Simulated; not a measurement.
# Na2S4Sb2, PBE: a self-consistent calculation at fixed positions

Program: an electronic-structure code (development build), plane waves with its own PAW datasets. The cell matches entry 1530128 of the Crystallography Open Database, at 1.008 times its volume per atom.

## Input

Lengths are in Å, energies in eV and positions fractional. Keys for the starting density, mixing and convergence are left out.

```yaml
crystal:
  lattice:
    - [5.84256, 0.0, 0.0]
    - [-0.007138, 5.839553, 0.0]
    - [-2.727076, -2.7326, 5.658572]
  atoms:
    - { symbol: Na, position: [0.3684, 0.6338, 0.7495] }
    - { symbol: Na, position: [0.6316, 0.3662, 0.2505] }
    - { symbol: S, position: [0.3091, 0.1319, 0.7399] }
    - { symbol: S, position: [0.6909, 0.8681, 0.2601] }
    - { symbol: Sb, position: [0.10271, 0.89721, 0.25] }
    - { symbol: Sb, position: [0.89729, 0.10279, 0.75] }
    - { symbol: S, position: [0.1319, 0.3093, 0.2406] }
    - { symbol: S, position: [0.8681, 0.6907, 0.7594] }
kpoints:
  mp_grid: { grid: [4, 4, 3], shift: [0.5, 0.5, 0.5] }
magnetization:
  spin_polarized: false
scf:
  occupations: { method: fermi_dirac }
  lower_state_search: "off"
hamiltonian:
  pseudopotentials: { kind: paw }
  xc: pbe
basis:
  ecutwfc: 420
```

## Result

- Free energy: -19555.5804 eV per cell, -2444.4475 eV per atom (its zero depends on the PAW datasets)
- Energy extrapolated to zero smearing: -19555.5803 eV per cell
- Valence electrons: 72
- k-points at the start of the run: 24
- Spin: not polarised

Electrons near each atom are the smooth valence density's integral over a sphere (radii in Å: Na 1.40, S 1.32, Sb 1.40). The spheres may overlap, only waves up to 11 Å⁻¹ are summed, and the values aren't ionic charges.

| Atom | Electrons |
|---|---|
| Na 1 | 8.24 |
| Na 2 | 8.24 |
| S 3 | 5.33 |
| S 4 | 5.33 |
| Sb 5 | 13.01 |
| Sb 6 | 13.01 |
| S 7 | 5.33 |
| S 8 | 5.33 |

Long-wave Fourier components of the smooth valence density, as the integral over the cell of the density times exp(-iG·r), in electrons:

| h k l | d, Å | Re | Im |
|---|---|---|---|
| 0 0 1 | 5.659 | -0.09 | 0.00 |
| 1 0 0 | 5.262 | 11.6 | 0.00 |
| 0 1 0 | 5.258 | 11.7 | 0.00 |
| 1 0 -1 | 5.119 | 1.71 | 0.00 |
| 0 1 -1 | 5.119 | -1.52 | 0.00 |
| 1 -1 0 | 4.133 | 11.5 | 0.00 |
| 1 1 -1 | 4.123 | -0.24 | 0.00 |
| 1 1 0 | 3.410 | 21.3 | 0.00 |
| 1 -1 1 | 3.338 | -20.9 | 0.00 |
| 1 -1 -1 | 3.337 | 20.9 | 0.00 |
| 1 1 -2 | 3.260 | -20.7 | 0.00 |
| 1 0 1 | 3.219 | 0.41 | 0.00 |
| 0 1 1 | 3.217 | -0.48 | 0.00 |
| 0 1 -2 | 3.122 | -6.13 | 0.00 |

This state isn't known to be the ground state.
